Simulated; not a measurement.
# F6PdCs2, a composed functional: a self-consistent calculation at fixed positions

Program: an electronic-structure code (development build), plane waves with its own PAW datasets. The cell is strained, with displaced atoms. It was generated, and needn't be a real material.

## Input

Lengths are in Å, energies in eV and positions fractional. Keys for the starting density, mixing and convergence are left out.

```yaml
crystal:
  lattice:
    - [0.089771, 4.414685, 4.620087]
    - [4.541439, 0.005732, 4.704126]
    - [4.610108, 4.567392, -0.062936]
  atoms:
    - { symbol: F, position: [0.794395, 0.204519, 0.210027] }
    - { symbol: F, position: [0.205209, 0.800089, 0.216667] }
    - { symbol: F, position: [0.2096, 0.799496, 0.790416] }
    - { symbol: F, position: [0.783181, 0.202268, 0.787812] }
    - { symbol: F, position: [0.198396, 0.21451, 0.784777] }
    - { symbol: F, position: [0.787061, 0.792482, 0.211957] }
    - { symbol: Pd, position: [0.988621, 0.007808, 0.001213] }
    - { symbol: Cs, position: [0.243493, 0.246022, 0.259401] }
    - { symbol: Cs, position: [0.743489, 0.754648, 0.756744] }
kpoints:
  mp_grid: { grid: [4, 4, 4], shift: [0.5, 0.0, 0.0] }
magnetization:
  spin_polarized: false
scf:
  occupations: { method: fermi_dirac, width: 0.0545 }
  lower_state_search: "off"
hamiltonian:
  pseudopotentials: { kind: paw }
  xc: { exchange: pbe, correlation: pbe }
basis:
  ecutwfc: 420
```

## Result

- Free energy: -23167.0520 eV per cell, -2574.1169 eV per atom (its zero depends on the PAW datasets)
- Energy extrapolated to zero smearing: -23167.0520 eV per cell
- Valence electrons: 78
- k-points at the start of the run: 32
- Spin: not polarised

Electrons near each atom are the smooth valence density's integral over a sphere (radii in Å: F 0.96, Pd 1.40, Cs 1.40). The spheres may overlap, only waves up to 11 Å⁻¹ are summed, and the values aren't ionic charges.

| Atom | Electrons |
|---|---|
| F 1 | 6.72 |
| F 2 | 6.67 |
| F 3 | 6.69 |
| F 4 | 6.69 |
| F 5 | 6.66 |
| F 6 | 6.66 |
| Pd 7 | 18.24 |
| Cs 8 | 6.69 |
| Cs 9 | 6.69 |

Long-wave Fourier components of the smooth valence density, as its integral over the cell times exp(-iG·r), in electrons:

| h k l | d, Å | Re | Im |
|---|---|---|---|
| 0 0 1 | 5.386 | 24.2 | -0.12 |
| 1 1 1 | 5.289 | 24.4 | 0.29 |
| 0 1 0 | 5.274 | 26.3 | -0.85 |
| 1 0 0 | 5.148 | 25.0 | 1.27 |
| 1 1 0 | 4.692 | 17.9 | -0.32 |
| 0 1 1 | 4.529 | 18.1 | -0.51 |
| 1 0 1 | 4.484 | 17.6 | 1.29 |
| 0 1 -1 | 3.295 | 10.6 | -0.02 |
| 1 2 1 | 3.267 | 11.0 | -0.17 |
| 1 0 -1 | 3.250 | 10.4 | 1.92 |
| 1 1 2 | 3.244 | 9.89 | 0.42 |
| 2 1 1 | 3.191 | 9.99 | -0.52 |
| 1 -1 0 | 3.132 | 10.3 | 2.02 |
| 1 1 -1 | 2.839 | 9.06 | 0.32 |

This state isn't known to be the ground state.
